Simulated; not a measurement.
# Cd2Cr4O8, a composed functional: a self-consistent calculation at fixed positions

Program: an electronic-structure code (development build), plane waves with its own PAW datasets. The cell is a slab in vacuum. It was generated, and needn't be a real material.

## Input

Lengths are in Å, energies in eV and positions fractional. Keys for the starting density, mixing and convergence are left out.

```yaml
crystal:
  lattice:
    - [6.08216, 0.0, 0.0]
    - [3.168658, 5.312277, 0.0]
    - [0.0, 0.0, 16.074672]
  atoms:
    - { symbol: Cd, position: [0.135286, 0.152089, 0.156669] }
    - { symbol: Cd, position: [0.45434, 0.504889, 0.224798] }
    - { symbol: Cr, position: [0.63878, 0.673284, 0.038926] }
    - { symbol: Cr, position: [0.616213, 0.147867, 0.040577] }
    - { symbol: Cr, position: [0.225795, 0.591504, 0.020509] }
    - { symbol: Cr, position: [0.80572, 0.817237, 0.185089] }
    - { symbol: O, position: [0.695461, 0.67631, 0.272193] }
    - { symbol: O, position: [0.974354, 0.525481, 0.10557] }
    - { symbol: O, position: [0.104558, 0.705791, 0.271701] }
    - { symbol: O, position: [0.163144, 0.16482, 0.277479] }
    - { symbol: O, position: [0.680457, 0.113119, 0.275492] }
    - { symbol: O, position: [0.94446, 0.983643, 0.109595] }
    - { symbol: O, position: [0.455707, 0.523128, 0.107001] }
    - { symbol: O, position: [0.501135, 0.985865, 0.126648] }
kpoints:
  mp_grid: { grid: [4, 4, 1], shift: [0.5, 0.5, 0.0] }
magnetization:
  spin_polarized: false
scf:
  occupations: { method: fermi_dirac }
  lower_state_search: "off"
hamiltonian:
  pseudopotentials: { kind: paw }
  xc:
    exchange: { pbe: { weight: 1.0, kappa: 0.723, mu: 0.255 } }
    correlation: pbe
basis:
  ecutwfc: 420
```

## Result

- Free energy: -34647.0992 eV per cell, -2474.7928 eV per atom (its zero depends on the PAW datasets)
- Energy extrapolated to zero smearing: -34646.7231 eV per cell
- Valence electrons: 144
- k-points at the start of the run: 8
- Spin: not polarised

Electrons near each atom are the smooth valence density's integral over a sphere (radii in Å: Cd 1.40, Cr 1.40, O 0.95). The spheres may overlap, only waves up to 11 Å⁻¹ are summed, and the values aren't ionic charges.

| Atom | Electrons |
|---|---|
| Cd 1 | 19.25 |
| Cd 2 | 19.11 |
| Cr 3 | 13.10 |
| Cr 4 | 13.18 |
| Cr 5 | 13.24 |
| Cr 6 | 13.96 |
| O 7 | 5.36 |
| O 8 | 5.62 |
| O 9 | 5.42 |
| O 10 | 5.32 |
| O 11 | 5.32 |
| O 12 | 5.62 |
| O 13 | 5.72 |
| O 14 | 5.73 |

Long-wave Fourier components of the smooth valence density, as the integral over the cell of the density times exp(-iG·r), in electrons:

| h k l | d, Å | Re | Im |
|---|---|---|---|
| 0 0 1 | 16.075 | 73.8 | -95.9 |
| 0 0 2 | 8.037 | -16.8 | -63.8 |
| 0 0 3 | 5.358 | -8.71 | -3.86 |
| 1 1 0 | 5.333 | 2.04 | 11.9 |
| 0 1 0 | 5.312 | -7.60 | 9.33 |
| 1 0 0 | 5.223 | -13.0 | 2.00 |
| 1 1 1 | 5.061 | 1.85 | 6.74 |
| 1 1 -1 | 5.061 | -3.97 | 9.64 |
| 0 1 1 | 5.044 | -1.38 | 7.37 |
| 0 1 -1 | 5.044 | -8.05 | 4.62 |
| 1 0 1 | 4.968 | -8.95 | 6.36 |
| 1 0 -1 | 4.968 | -9.39 | -2.25 |
| 1 1 2 | 4.444 | -5.05 | 11.0 |
| 1 1 -2 | 4.444 | -0.78 | 2.16 |

This state isn't known to be the ground state. Spin polarisation was switched off, and a magnetic state may lie much lower.
